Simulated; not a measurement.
# Y2O8Ta2, r2SCAN: a self-consistent calculation at fixed positions

Program: an electronic-structure code (development build), plane waves with its own PAW datasets. The cell is a slab in vacuum. It was generated, and needn't be a real material.

## Input

Lengths are in Å, energies in eV and positions fractional. Keys for the starting density, mixing and convergence are left out.

```yaml
crystal:
  lattice:
    - [5.171706, 0.0, 0.0]
    - [-0.004353, -5.529908, 0.0]
    - [0.0, 0.0, 21.69496644]
  atoms:
    - { symbol: "Y", position: [0.936384, 0.75483, 0.47887508] }
    - { symbol: "Y", position: [0.905311, 0.224064, 0.60653258] }
    - { symbol: O, position: [0.218102, 0.43654, 0.5353961] }
    - { symbol: O, position: [0.701335, 0.415021, 0.41945003] }
    - { symbol: O, position: [0.640254, 0.569452, 0.55490441] }
    - { symbol: O, position: [0.241833, 0.568146, 0.41737975] }
    - { symbol: Ta, position: [0.434365, 0.282206, 0.48056232] }
    - { symbol: Ta, position: [0.377096, 0.709979, 0.60820405] }
    - { symbol: O, position: [0.221123, 0.081132, 0.43994979] }
    - { symbol: O, position: [0.680062, 0.079024, 0.51907566] }
    - { symbol: O, position: [0.724648, 0.917236, 0.39179595] }
    - { symbol: O, position: [0.186814, 0.922644, 0.56482085] }
kpoints:
  mp_grid: { grid: [4, 3, 1], shift: [0.5, 0.0, 0.0] }
magnetization:
  spin_polarized: false
scf:
  occupations: { method: fermi_dirac }
  lower_state_search: "off"
hamiltonian:
  pseudopotentials: { kind: paw }
  xc: r2scan
efield:
  axis: 3
  dipole_correction: true
basis:
  ecutwfc: 500
```

## Result

- Free energy: -32154.8034 eV per cell, -2679.5670 eV per atom (its zero depends on the PAW datasets)
- Energy extrapolated to zero smearing: -32154.6096 eV per cell
- Valence electrons: 96
- k-points at the start of the run: 6
- Spin: not polarised

Electrons near each atom are the smooth valence density's integral over a sphere (radii in Å: Y 1.40, O 0.95, Ta 1.40). The spheres may overlap, only waves up to 11 Å⁻¹ are summed, and the values aren't ionic charges.

| Atom | Electrons |
|---|---|
| Y 1 | 8.74 |
| Y 2 | 8.60 |
| O 3 | 5.82 |
| O 4 | 5.42 |
| O 5 | 5.71 |
| O 6 | 5.37 |
| Ta 7 | 12.16 |
| Ta 8 | 11.42 |
| O 9 | 5.70 |
| O 10 | 5.78 |
| O 11 | 5.20 |
| O 12 | 5.80 |

Long-wave Fourier components of the smooth valence density, as the integral over the cell of the density times exp(-iG·r), in electrons:

| h k l | d, Å | Re | Im |
|---|---|---|---|
| 0 0 1 | 21.695 | -85.1 | 6.11 |
| 0 0 2 | 10.848 | 57.5 | -7.99 |
| 0 0 3 | 7.232 | -24.9 | 4.86 |
| 0 1 0 | 5.530 | -3.48 | -0.25 |
| 0 0 4 | 5.424 | -1.11 | 0.58 |
| 0 1 1 | 5.359 | 1.44 | 0.54 |
| 0 1 -1 | 5.359 | 5.17 | 2.23 |
| 1 0 0 | 5.172 | -5.94 | -4.85 |
| 1 0 1 | 5.031 | 9.22 | 4.82 |
| 1 0 -1 | 5.031 | 1.54 | 4.51 |
| 0 1 2 | 4.927 | 0.62 | -3.07 |
| 0 1 -2 | 4.927 | -6.01 | -5.14 |
| 1 0 2 | 4.668 | -9.40 | -4.32 |
| 1 0 -2 | 4.668 | 1.38 | -3.83 |

This state isn't known to be the ground state.
